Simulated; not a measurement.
# CdF6Na, LDA: a self-consistent calculation at fixed positions

Program: an electronic-structure code (development build), plane waves with its own PAW datasets. The cell is a known structure type with other elements put in, at an estimated volume. It was generated, and needn't be a real material.

## Input

Lengths are in Å, energies in eV and positions fractional. Keys for the starting density, mixing and convergence are left out.

```yaml
crystal:
  lattice:
    - [0.0, 4.062194, 4.062194]
    - [4.062194, 0.0, 4.062194]
    - [4.062194, 4.062194, 0.0]
  atoms:
    - { symbol: Cd, position: [0.0, 0.0, 0.0] }
    - { symbol: F, position: [0.783, 0.217, 0.217] }
    - { symbol: F, position: [0.217, 0.783, 0.217] }
    - { symbol: F, position: [0.217, 0.783, 0.783] }
    - { symbol: F, position: [0.783, 0.217, 0.783] }
    - { symbol: F, position: [0.217, 0.217, 0.783] }
    - { symbol: F, position: [0.783, 0.783, 0.217] }
    - { symbol: Na, position: [0.5, 0.5, 0.5] }
kpoints:
  mp_grid: { grid: [4, 4, 4], shift: [0.0, 0.0, 0.0] }
magnetization:
  spin_polarized: false
scf:
  occupations: { method: fermi_dirac }
  lower_state_search: "off"
hamiltonian:
  pseudopotentials: { kind: paw }
  xc: lda
basis:
  ecutwfc: 420
```

## Result

- Free energy: -14337.2260 eV per cell, -1792.1533 eV per atom (its zero depends on the PAW datasets)
- Energy extrapolated to zero smearing: -14337.1380 eV per cell
- Valence electrons: 71
- k-points at the start of the run: 8
- Spin: not polarised

Electrons near each atom are the smooth valence density's integral over a sphere (radii in Å: Cd 1.40, F 0.96, Na 1.40). The spheres may overlap, only waves up to 11 Å⁻¹ are summed, and the values aren't ionic charges.

| Atom | Electrons |
|---|---|
| Cd 1 | 21.91 |
| F 2 | 6.74 |
| F 3 | 6.74 |
| F 4 | 6.74 |
| F 5 | 6.74 |
| F 6 | 6.74 |
| F 7 | 6.74 |
| Na 8 | 8.33 |

Long-wave Fourier components of the smooth valence density, as its integral over the cell times exp(-iG·r), in electrons:

| h k l | d, Å | Re | Im |
|---|---|---|---|
| 0 0 1 | 4.691 | 16.5 | 0.00 |
| 0 1 0 | 4.691 | 16.5 | 0.00 |
| 1 0 0 | 4.691 | 16.5 | 0.00 |
| 1 1 1 | 4.691 | 16.5 | 0.00 |
| 0 1 1 | 4.062 | 35.9 | 0.00 |
| 1 0 1 | 4.062 | 35.9 | 0.00 |
| 1 1 0 | 4.062 | 35.9 | 0.00 |
| 0 1 -1 | 2.872 | 10.4 | 0.00 |
| 1 0 -1 | 2.872 | 10.4 | 0.00 |
| 1 1 2 | 2.872 | 10.4 | 0.00 |
| 1 2 1 | 2.872 | 10.4 | 0.00 |
| 1 -1 0 | 2.872 | 10.4 | 0.00 |
| 2 1 1 | 2.872 | 10.4 | 0.00 |
| 0 1 2 | 2.450 | 3.56 | 0.00 |

This state isn't known to be the ground state.
